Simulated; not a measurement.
# Sb4Ni3Sm2, a composed functional: a self-consistent calculation at fixed positions

Program: an electronic-structure code (development build), plane waves with its own PAW datasets. The cell is a crystal's, with a point defect. It was generated, and needn't be a real material.

## Input

Lengths are in Å, energies in eV and positions fractional. Keys for the starting density, mixing and convergence are left out.

```yaml
crystal:
  lattice:
    - [-2.154792, 6.463329, 4.946859]
    - [4.232531, -0.01451, -0.014564]
    - [2.125773, 2.09894, -4.887127]
  atoms:
    - { symbol: Sb, position: [0.183671, 0.320281, 0.446614] }
    - { symbol: Sb, position: [0.686195, 0.358552, 0.966666] }
    - { symbol: Sb, position: [0.319486, 0.570881, 0.134437] }
    - { symbol: Sb, position: [0.791561, 0.586924, 0.580445] }
    - { symbol: Ni, position: [0.339646, 0.199078, 0.86387] }
    - { symbol: Ni, position: [0.882492, 0.295975, 0.342959] }
    - { symbol: Ni, position: [0.631219, 0.795764, 0.107519] }
    - { symbol: Sm, position: [0.017663, 0.999588, 0.944864] }
    - { symbol: Sm, position: [0.502002, 0.00854, 0.523171] }
kpoints:
  mp_grid: { grid: [3, 5, 4], shift: [0.5, 0.0, 0.0] }
magnetization:
  spin_polarized: false
scf:
  occupations: { method: fermi_dirac, width: 0.0904 }
  lower_state_search: "off"
hamiltonian:
  pseudopotentials: { kind: paw }
  xc: { exchange: { b88: 0.43, pbe: 0.57 }, correlation: vwn5 }
basis:
  ecutwfc: 420
```

## Result

- Free energy: -60475.9059 eV per cell, -6719.5451 eV per atom (its zero depends on the PAW datasets)
- Energy extrapolated to zero smearing: -60475.5462 eV per cell
- Valence electrons: 146
- k-points at the start of the run: 31
- Spin: not polarised

Electrons near each atom are the smooth valence density's integral over a sphere (radii in Å: Sb 1.40, Ni 1.38, Sm 1.40). The spheres may overlap, only waves up to 11 Å⁻¹ are summed, and the values aren't ionic charges.

| Atom | Electrons |
|---|---|
| Sb 1 | 13.83 |
| Sb 2 | 13.87 |
| Sb 3 | 13.80 |
| Sb 4 | 13.61 |
| Ni 5 | 17.96 |
| Ni 6 | 18.03 |
| Ni 7 | 18.12 |
| Sm 8 | 13.82 |
| Sm 9 | 13.86 |

Long-wave Fourier components of the smooth valence density, as its integral over the cell times exp(-iG·r), in electrons:

| h k l | d, Å | Re | Im |
|---|---|---|---|
| 1 0 0 | 7.885 | -10.3 | 9.17 |
| 0 0 1 | 5.155 | 11.6 | -10.0 |
| 1 0 -1 | 4.894 | -20.0 | 1.17 |
| 2 0 0 | 3.942 | -15.9 | 8.99 |
| 1 0 1 | 3.902 | -4.44 | -7.77 |
| 1 -1 -1 | 3.894 | -15.7 | -16.8 |
| 0 1 0 | 3.875 | -3.88 | -22.8 |
| 1 -1 0 | 3.726 | 9.06 | 6.49 |
| 0 1 1 | 3.715 | 14.7 | 22.0 |
| 2 0 -1 | 3.580 | 0.04 | -13.0 |
| 2 -1 -1 | 3.304 | -9.10 | -16.7 |
| 1 1 0 | 3.274 | -20.5 | -19.0 |
| 2 -1 0 | 3.020 | 11.3 | -15.9 |
| 1 1 1 | 3.000 | 13.6 | 0.07 |

This state isn't known to be the ground state.
